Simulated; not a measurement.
# Pr4W3MoGe4, PBE: a self-consistent calculation at fixed positions

Program: an electronic-structure code (development build), plane waves with its own PAW datasets. The cell is a crystal's, with a point defect. It was generated, and needn't be a real material.

## Input

Lengths are in Å, energies in eV and positions fractional. Keys for the starting density, mixing and convergence are left out.

```yaml
crystal:
  lattice:
    - [-2.143432, 2.131988, 7.345644]
    - [4.436784, 0.012743, 0.039852]
    - [0.025486, 8.535354, 0.005253]
  atoms:
    - { symbol: Pr, position: [0.159444, 0.57164, 0.206846] }
    - { symbol: Pr, position: [0.164126, 0.572113, 0.712687] }
    - { symbol: Pr, position: [0.673928, 0.837742, 0.838461] }
    - { symbol: Pr, position: [0.652217, 0.848524, 0.331833] }
    - { symbol: W, position: [0.337927, 0.170403, 0.910372] }
    - { symbol: W, position: [0.333745, 0.159048, 0.415992] }
    - { symbol: Mo, position: [0.837565, 0.411098, 0.535178] }
    - { symbol: W, position: [0.828022, 0.395249, 0.045158] }
    - { symbol: Ge, position: [0.006618, 0.001689, 0.004891] }
    - { symbol: Ge, position: [0.993957, 0.004474, 0.498367] }
    - { symbol: Ge, position: [0.510652, 0.246314, 0.622223] }
    - { symbol: Ge, position: [0.502502, 0.259831, 0.129372] }
kpoints:
  mp_grid: { grid: [3, 4, 3], shift: [0.5, 0.0, 0.0] }
magnetization:
  spin_polarized: false
scf:
  occupations: { method: fermi_dirac }
  lower_state_search: "off"
hamiltonian:
  pseudopotentials: { kind: paw }
  xc: pbe
basis:
  ecutwfc: 420
```

## Result

- Free energy: -81025.1555 eV per cell, -6752.0963 eV per atom (its zero depends on the PAW datasets)
- Energy extrapolated to zero smearing: -81024.3790 eV per cell
- Valence electrons: 164
- k-points at the start of the run: 19
- Spin: not polarised

Electrons near each atom are the smooth valence density's integral over a sphere (radii in Å: Pr 1.40, W 1.40, Mo 1.40, Ge 1.40). The spheres may overlap, only waves up to 11 Å⁻¹ are summed, and the values aren't ionic charges.

| Atom | Electrons |
|---|---|
| Pr 1 | 10.40 |
| Pr 2 | 10.38 |
| Pr 3 | 10.40 |
| Pr 4 | 10.42 |
| W 5 | 12.46 |
| W 6 | 12.48 |
| Mo 7 | 12.72 |
| W 8 | 12.47 |
| Ge 9 | 13.31 |
| Ge 10 | 13.30 |
| Ge 11 | 13.40 |
| Ge 12 | 13.46 |

Long-wave Fourier components of the smooth valence density, as its integral over the cell times exp(-iG·r), in electrons:

| h k l | d, Å | Re | Im |
|---|---|---|---|
| 0 0 1 | 8.195 | -0.13 | -1.47 |
| 1 0 0 | 7.363 | -0.16 | 1.42 |
| 1 0 1 | 6.445 | 0.46 | -0.31 |
| 1 0 -1 | 4.846 | -0.09 | -1.04 |
| 0 1 0 | 4.269 | 10.2 | -31.2 |
| 1 -1 0 | 4.226 | 6.46 | -24.9 |
| 1 0 2 | 4.100 | 29.0 | 9.64 |
| 0 0 2 | 4.098 | 27.0 | -8.83 |
| 0 1 1 | 3.919 | -1.25 | 0.21 |
| 1 -1 1 | 3.885 | 2.29 | 0.63 |
| 2 0 1 | 3.776 | -2.07 | -4.04 |
| 2 0 0 | 3.682 | 12.2 | 4.39 |
| 0 1 -1 | 3.666 | -0.08 | 0.58 |
| 1 -1 -1 | 3.640 | 1.97 | -0.31 |

This state isn't known to be the ground state.
